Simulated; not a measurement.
# ZrF3B2, PBE: a self-consistent calculation at fixed positions

Program: an electronic-structure code (development build), plane waves with its own PAW datasets. The cell is a known structure type with other elements put in, then strained and with its atoms displaced. It was generated, and needn't be a real material.

## Input

Lengths are in Å, energies in eV and positions fractional. Keys for the starting density, mixing and convergence are left out.

```yaml
crystal:
  lattice:
    - [2.397494, 4.201727, -0.006663]
    - [-2.416826, 4.212888, -0.011071]
    - [0.002758, -0.006407, 3.08511]
  atoms:
    - { symbol: Zr, position: [0.961517, 0.01973, 0.967153] }
    - { symbol: F, position: [0.507175, 0.495247, 0.566087] }
    - { symbol: F, position: [0.493294, 0.036641, 0.525152] }
    - { symbol: F, position: [0.991445, 0.545341, 0.504667] }
    - { symbol: B, position: [0.356218, 0.326813, 0.024953] }
    - { symbol: B, position: [0.703914, 0.653082, 0.991022] }
kpoints:
  mp_grid: { grid: [4, 4, 6], shift: [0.5, 0.0, 0.5] }
magnetization:
  spin_polarized: false
scf:
  occupations: { method: fermi_dirac, width: 0.033 }
  lower_state_search: "off"
hamiltonian:
  pseudopotentials: { kind: paw }
  xc: pbe
basis:
  ecutwfc: 420
```

## Result

- Free energy: -6910.5704 eV per cell, -1151.7617 eV per atom (its zero depends on the PAW datasets)
- Energy extrapolated to zero smearing: -6910.5640 eV per cell
- Valence electrons: 39
- k-points at the start of the run: 48
- Spin: not polarised

Electrons near each atom are the smooth valence density's integral over a sphere (radii in Å: Zr 1.40, F 0.96, B 1.15). The spheres may overlap, only waves up to 11 Å⁻¹ are summed, and the values aren't ionic charges.

| Atom | Electrons |
|---|---|
| Zr 1 | 9.96 |
| F 2 | 6.68 |
| F 3 | 6.68 |
| F 4 | 6.68 |
| B 5 | 2.33 |
| B 6 | 2.30 |

Long-wave Fourier components of the smooth valence density, as its integral over the cell times exp(-iG·r), in electrons:

| h k l | d, Å | Re | Im |
|---|---|---|---|
| 1 1 0 | 4.207 | 0.14 | 3.67 |
| 0 1 0 | 4.187 | -0.07 | -1.01 |
| 1 0 0 | 4.170 | -0.11 | 2.67 |
| 0 0 1 | 3.085 | -7.19 | 4.25 |
| 1 1 -1 | 2.493 | 8.69 | -3.30 |
| 0 1 -1 | 2.488 | 7.86 | -0.49 |
| 1 1 1 | 2.483 | 8.44 | 0.77 |
| 1 0 -1 | 2.481 | 8.31 | 2.58 |
| 1 0 1 | 2.480 | 7.60 | -0.44 |
| 0 1 1 | 2.479 | 8.11 | -1.13 |
| 1 2 0 | 2.428 | 1.00 | -0.60 |
| 2 1 0 | 2.419 | 0.85 | 1.57 |
| 1 -1 0 | 2.407 | 1.23 | -1.89 |
| 2 2 0 | 2.104 | 14.9 | -2.57 |

This state isn't known to be the ground state.
